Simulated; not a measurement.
# Pb6Sr4, r2SCAN: a self-consistent calculation at fixed positions

Program: an electronic-structure code (development build), plane waves with its own PAW datasets. The cell is strained, with displaced atoms. It was generated, and needn't be a real material.

## Input

Lengths are in Å, energies in eV and positions fractional. Keys for the starting density, mixing and convergence are left out.

```yaml
crystal:
  lattice:
    - [8.550049, 0.098351, -0.326791]
    - [0.098351, 8.483997, -0.194547]
    - [-0.190716, -0.113538, 5.126441]
  atoms:
    - { symbol: Pb, position: [0.36771, 0.846805, 0.467856] }
    - { symbol: Pb, position: [0.14252, 0.381731, 0.471623] }
    - { symbol: Pb, position: [0.614201, 0.14375, 0.462544] }
    - { symbol: Pb, position: [0.842811, 0.649334, 0.601995] }
    - { symbol: Pb, position: [0.998308, 0.962873, 0.528689] }
    - { symbol: Pb, position: [0.550733, 0.468188, 0.486566] }
    - { symbol: Sr, position: [0.164095, 0.617309, 0.045152] }
    - { symbol: Sr, position: [0.327875, 0.196314, 0.043638] }
    - { symbol: Sr, position: [0.769899, 0.360931, 0.026242] }
    - { symbol: Sr, position: [0.659031, 0.819619, 5.1e-05] }
kpoints:
  mp_grid: { grid: [2, 2, 4], shift: [0.0, 0.0, 0.5] }
magnetization:
  spin_polarized: false
scf:
  occupations: { method: fermi_dirac }
  lower_state_search: "off"
hamiltonian:
  pseudopotentials: { kind: paw }
  xc: r2scan
basis:
  ecutwfc: 500
```

## Result

- Free energy: -85749.0157 eV per cell, -8574.9016 eV per atom (its zero depends on the PAW datasets)
- Energy extrapolated to zero smearing: -85748.9184 eV per cell
- Valence electrons: 124
- k-points at the start of the run: 8
- Spin: not polarised

Electrons near each atom are the smooth valence density's integral over a sphere (radii in Å: Pb 1.40, Sr 1.40). The spheres may overlap, only waves up to 11 Å⁻¹ are summed, and the values aren't ionic charges.

| Atom | Electrons |
|---|---|
| Pb 1 | 12.03 |
| Pb 2 | 12.11 |
| Pb 3 | 12.16 |
| Pb 4 | 12.17 |
| Pb 5 | 11.94 |
| Pb 6 | 12.14 |
| Sr 7 | 8.03 |
| Sr 8 | 8.01 |
| Sr 9 | 8.02 |
| Sr 10 | 8.01 |

Long-wave Fourier components of the smooth valence density, as the integral over the cell of the density times exp(-iG·r), in electrons:

| h k l | d, Å | Re | Im |
|---|---|---|---|
| 1 0 0 | 8.531 | -5.84 | 4.58 |
| 0 1 0 | 8.476 | -7.37 | 1.35 |
| 1 1 0 | 6.076 | -5.84 | 5.02 |
| 1 -1 0 | 5.952 | -1.32 | -9.36 |
| 0 0 1 | 5.112 | -35.1 | -4.23 |
| 1 0 -1 | 4.536 | 9.05 | -8.43 |
| 0 1 -1 | 4.465 | 4.91 | -0.33 |
| 0 1 1 | 4.295 | -11.3 | -2.07 |
| 2 0 0 | 4.265 | -3.00 | -10.9 |
| 1 0 1 | 4.247 | -7.50 | 7.19 |
| 0 2 0 | 4.238 | 0.67 | 9.28 |
| 1 1 -1 | 4.085 | -12.5 | 2.20 |
| 1 -1 -1 | 3.919 | -11.2 | -3.98 |
| 2 1 0 | 3.842 | -6.13 | 9.91 |

This state isn't known to be the ground state.
